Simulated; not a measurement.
# Sb3Li, r2SCAN: a self-consistent calculation at fixed positions

Program: an electronic-structure code (development build), plane waves with its own PAW datasets. The cell is a known structure type with other elements put in, then strained and with its atoms displaced. It was generated, and needn't be a real material.

## Input

Lengths are in Å, energies in eV and positions fractional. Keys for the starting density, mixing and convergence are left out.

```yaml
crystal:
  lattice:
    - [0.020946, 3.484942, 3.693444]
    - [3.742924, 0.02387, 3.690519]
    - [3.691492, 3.430585, 0.075303]
  atoms:
    - { symbol: Sb, position: [0.995114, 0.893533, 0.078019] }
    - { symbol: Sb, position: [0.305149, 0.213596, 0.236762] }
    - { symbol: Sb, position: [0.71442, 0.796653, 0.791834] }
    - { symbol: Li, position: [0.507281, 0.509526, 0.51289] }
kpoints:
  mp_grid: { grid: [4, 4, 5], shift: [0.0, 0.5, 0.0] }
magnetization:
  spin_polarized: false
scf:
  occupations: { method: fermi_dirac }
  lower_state_search: "off"
hamiltonian:
  pseudopotentials: { kind: paw }
  xc: r2scan
basis:
  ecutwfc: 500
```

## Result

- Free energy: -19701.6924 eV per cell, -4925.4231 eV per atom (its zero depends on the PAW datasets)
- Energy extrapolated to zero smearing: -19701.6603 eV per cell
- Valence electrons: 48
- k-points at the start of the run: 40
- Spin: not polarised

Electrons near each atom are the smooth valence density's integral over a sphere (radii in Å: Sb 1.40, Li 1.40). The spheres may overlap, only waves up to 11 Å⁻¹ are summed, and the values aren't ionic charges.

| Atom | Electrons |
|---|---|
| Sb 1 | 13.13 |
| Sb 2 | 13.11 |
| Sb 3 | 13.12 |
| Li 4 | 2.58 |

Long-wave Fourier components of the smooth valence density, as its integral over the cell times exp(-iG·r), in electrons:

| h k l | d, Å | Re | Im |
|---|---|---|---|
| 1 1 1 | 4.198 | 5.47 | 3.26 |
| 1 0 0 | 4.170 | 2.67 | 0.81 |
| 0 1 0 | 4.159 | 12.3 | 6.75 |
| 0 0 1 | 4.084 | 11.3 | -5.28 |
| 0 1 1 | 3.706 | -6.48 | 3.85 |
| 1 1 0 | 3.653 | -10.6 | 8.28 |
| 1 0 1 | 3.445 | -8.64 | -1.66 |
| 1 2 1 | 2.628 | 20.7 | 2.58 |
| 1 0 -1 | 2.576 | 22.2 | 4.30 |
| 2 1 1 | 2.535 | 23.7 | -2.23 |
| 1 -1 0 | 2.534 | 20.7 | -4.91 |
| 1 1 2 | 2.512 | 22.6 | -6.38 |
| 0 1 -1 | 2.479 | 19.2 | 7.69 |
| 0 2 1 | 2.229 | -5.53 | 6.58 |

This state isn't known to be the ground state.
